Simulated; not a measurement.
# Co2C2O6, PBE: a self-consistent calculation at fixed positions

Program: an electronic-structure code (development build), plane waves with its own PAW datasets. The cell is a known structure type with other elements put in, at an estimated volume. It was generated, and needn't be a real material.

## Input

Lengths are in Å, energies in eV and positions fractional. Keys for the starting density, mixing and convergence are left out.

```yaml
crystal:
  lattice:
    - [1.77981, -4.054533, 0.0]
    - [1.77981, -1.636618, -3.709535]
    - [3.728334, 1.636618, 3.709535]
  atoms:
    - { symbol: Co, position: [0.0, 0.0, 0.0] }
    - { symbol: Co, position: [0.5, 0.0, 0.5] }
    - { symbol: C, position: [0.75, 0.5, 0.75] }
    - { symbol: C, position: [0.25, 0.5, 0.25] }
    - { symbol: O, position: [0.25, 0.5, 0.75] }
    - { symbol: O, position: [0.25, 0.0, 0.75] }
    - { symbol: O, position: [0.75, 0.0, 0.75] }
    - { symbol: O, position: [0.75, 0.5, 0.25] }
    - { symbol: O, position: [0.75, 0.0, 0.25] }
    - { symbol: O, position: [0.25, 0.0, 0.25] }
kpoints:
  mp_grid: { grid: [5, 5, 4], shift: [0.0, 0.5, 0.5] }
magnetization:
  spin_polarized: true
  magnetic_field: -201.09
scf:
  occupations: { method: fermi_dirac }
hamiltonian:
  pseudopotentials: { kind: paw }
  xc: pbe
basis:
  ecutwfc: 420
```

## Result

- Free energy: -14130.5168 eV per cell, -1413.0517 eV per atom (its zero depends on the PAW datasets)
- Energy extrapolated to zero smearing: -14130.3993 eV per cell
- Valence electrons: 78
- k-points at the start of the run: 30
- Spin: collinear
- Total spin moment of the cell: about -3.4 μB

Electrons near each atom are the smooth valence density's integral over a sphere (radii in Å: Co 1.39, C 1.06, O 0.95). The spheres may overlap, only waves up to 11 Å⁻¹ are summed, and the values aren't ionic charges. The spin moments are the program's own, from other spheres that don't overlap.

| Atom | Electrons | Spin moment, μB |
|---|---|---|
| Co 1 | 19.52 | -0.97 |
| Co 2 | 19.52 | -0.97 |
| C 3 | 2.93 | 0.35 |
| C 4 | 2.93 | 0.35 |
| O 5 | 5.66 | -0.32 |
| O 6 | 5.66 | -0.33 |
| O 7 | 5.66 | -0.33 |
| O 8 | 5.66 | -0.32 |
| O 9 | 5.66 | -0.33 |
| O 10 | 5.66 | -0.33 |

Long-wave Fourier components of the smooth valence density, as the integral over the cell of the density times exp(-iG·r), in electrons:

| h k l | d, Å | Re | Im |
|---|---|---|---|
| 1 0 1 | 3.397 | 30.9 | 0.00 |
| 1 1 -1 | 3.397 | 30.9 | 0.00 |
| 0 1 0 | 3.397 | 30.9 | 0.00 |
| 0 1 -2 | 2.647 | 18.6 | 0.00 |
| 1 0 -1 | 2.647 | 18.6 | 0.00 |
| 1 1 1 | 2.647 | 18.6 | 0.00 |
| 0 0 2 | 2.439 | -3.19 | 0.00 |
| 2 1 0 | 2.214 | 16.3 | 0.00 |
| 1 -1 1 | 2.214 | 16.3 | 0.00 |
| 1 2 -1 | 2.214 | 16.3 | 0.00 |
| 2 0 0 | 1.855 | 0.05 | 0.00 |
| 2 2 0 | 1.855 | 0.05 | 0.00 |
| 0 2 -2 | 1.855 | 0.05 | 0.00 |
| 2 0 2 | 1.698 | 31.4 | 0.00 |

This state isn't known to be the ground state.
